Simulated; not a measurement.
# Pb2Pt4O8, PBEsol: a self-consistent calculation at fixed positions

Program: an electronic-structure code (development build), plane waves with its own PAW datasets. The cell is a known structure type with other elements put in, at an estimated volume, with no exact symmetry. It was generated, and needn't be a real material.

## Input

Lengths are in Å, energies in eV and positions fractional. Keys for the starting density, mixing and convergence are left out.

```yaml
crystal:
  lattice:
    - [6.20486923, -0.00660021, -0.00030019]
    - [-2.88356171, 6.13857599, 0.00149996]
    - [-1.813382, -1.63916061, 5.1061873]
  atoms:
    - { symbol: Pb, position: [0.767664, 0.856088, 0.136614] }
    - { symbol: Pb, position: [0.229943, 0.129207, 0.850236] }
    - { symbol: Pt, position: [0.028149, 0.526457, 0.467008] }
    - { symbol: Pt, position: [0.507746, 0.998657, 0.495609] }
    - { symbol: Pt, position: [0.940625, 0.477204, 0.948837] }
    - { symbol: Pt, position: [0.503013, 0.489354, 0.543359] }
    - { symbol: O, position: [0.630287, 0.307997, 0.369379] }
    - { symbol: O, position: [0.415193, 0.710024, 0.690751] }
    - { symbol: O, position: [0.355691, 0.506242, 0.121875] }
    - { symbol: O, position: [0.672586, 0.487656, 0.883394] }
    - { symbol: O, position: [0.169342, 0.870988, 0.176207] }
    - { symbol: O, position: [0.808285, 0.158809, 0.86728] }
    - { symbol: O, position: [0.152046, 0.287604, 0.478637] }
    - { symbol: O, position: [0.854013, 0.707611, 0.512036] }
kpoints:
  mp_grid: { grid: [4, 3, 4], shift: [0.0, 0.5, 0.5] }
magnetization:
  spin_polarized: false
scf:
  occupations: { method: fermi_dirac, width: 0.0144 }
  lower_state_search: "off"
hamiltonian:
  pseudopotentials: { kind: paw }
  xc: pbesol
basis:
  ecutwfc: 420
```

## Result

- Free energy: -77515.8105 eV per cell, -5536.8436 eV per atom (its zero depends on the PAW datasets)
- Energy extrapolated to zero smearing: -77515.8084 eV per cell
- Valence electrons: 148
- k-points at the start of the run: 24
- Spin: not polarised

Electrons near each atom are the smooth valence density's integral over a sphere (radii in Å: Pb 1.40, Pt 1.40, O 0.95). The spheres may overlap, only waves up to 11 Å⁻¹ are summed, and the values aren't ionic charges.

| Atom | Electrons |
|---|---|
| Pb 1 | 11.86 |
| Pb 2 | 11.79 |
| Pt 3 | 17.19 |
| Pt 4 | 16.91 |
| Pt 5 | 17.98 |
| Pt 6 | 17.66 |
| O 7 | 5.57 |
| O 8 | 5.63 |
| O 9 | 5.47 |
| O 10 | 6.10 |
| O 11 | 5.54 |
| O 12 | 5.63 |
| O 13 | 5.67 |
| O 14 | 5.60 |

Long-wave Fourier components of the smooth valence density, as the integral over the cell of the density times exp(-iG·r), in electrons:

| h k l | d, Å | Re | Im |
|---|---|---|---|
| 0 1 0 | 5.842 | -25.8 | -0.51 |
| 1 -1 0 | 5.391 | -8.02 | -5.61 |
| 0 0 1 | 5.106 | -18.4 | 5.31 |
| 1 0 0 | 5.104 | -1.83 | 5.57 |
| 1 0 -1 | 4.725 | 19.9 | 11.1 |
| 0 1 -1 | 4.605 | -3.03 | 3.09 |
| 1 -1 -1 | 4.038 | 6.48 | -2.07 |
| 1 -1 1 | 3.446 | 7.54 | 0.17 |
| 1 1 -1 | 3.393 | -10.9 | -12.5 |
| 0 1 1 | 3.368 | 15.5 | -6.71 |
| 1 -2 0 | 3.351 | 3.72 | 2.29 |
| 1 1 0 | 3.147 | -17.8 | -3.27 |
| 1 0 1 | 3.033 | 20.2 | 2.22 |
| 2 -1 -1 | 2.998 | -28.1 | -5.24 |

This state isn't known to be the ground state.
